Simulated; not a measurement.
# HfPd, LDA: a self-consistent calculation at fixed positions

Program: an electronic-structure code (development build), plane waves with its own PAW datasets. The cell is a known structure type with other elements put in, at an estimated volume. It was generated, and needn't be a real material.

## Input

Lengths are in Å, energies in eV and positions fractional. Keys for the starting density, mixing and convergence are left out.

```yaml
crystal:
  lattice:
    - [3.24144891, 0.0, 0.0]
    - [0.0, 3.24144891, 0.0]
    - [0.0, 0.0, 3.24144891]
  atoms:
    - { symbol: Hf, position: [0.0, 0.0, 0.0] }
    - { symbol: Pd, position: [0.5, 0.5, 0.5] }
kpoints:
  mp_grid: { grid: [6, 6, 6], shift: [0.0, 0.0, 0.0] }
magnetization:
  spin_polarized: false
scf:
  occupations: { method: tetrahedron }
  lower_state_search: "off"
hamiltonian:
  pseudopotentials: { kind: paw }
  xc: lda
basis:
  ecutwfc: 420
```

## Result

- Free energy: -22322.6520 eV per cell, -11161.3260 eV per atom (its zero depends on the PAW datasets)
- Valence electrons: 44
- k-points at the start of the run: 20
- Spin: not polarised

Electrons near each atom are the smooth valence density's integral over a sphere (radii in Å: Hf 1.40, Pd 1.40). The spheres may overlap, only waves up to 11 Å⁻¹ are summed, and the values aren't ionic charges.

| Atom | Electrons |
|---|---|
| Hf 1 | 24.09 |
| Pd 2 | 17.58 |

Long-wave Fourier components of the smooth valence density, as its integral over the cell times exp(-iG·r), in electrons:

| h k l | d, Å | Re | Im |
|---|---|---|---|
| 0 0 1 | 3.241 | 5.89 | 0.00 |
| 0 1 0 | 3.241 | 5.89 | 0.00 |
| 1 0 0 | 3.241 | 5.89 | 0.00 |
| 0 1 1 | 2.292 | 22.8 | 0.00 |
| 0 1 -1 | 2.292 | 22.8 | 0.00 |
| 1 0 1 | 2.292 | 22.8 | 0.00 |
| 1 0 -1 | 2.292 | 22.8 | 0.00 |
| 1 1 0 | 2.292 | 22.8 | 0.00 |
| 1 -1 0 | 2.292 | 22.8 | 0.00 |
| 1 1 1 | 1.871 | 4.67 | 0.00 |
| 1 1 -1 | 1.871 | 4.67 | 0.00 |
| 1 -1 1 | 1.871 | 4.67 | 0.00 |
| 1 -1 -1 | 1.871 | 4.67 | 0.00 |
| 0 0 2 | 1.621 | 14.0 | 0.00 |

This state isn't known to be the ground state.
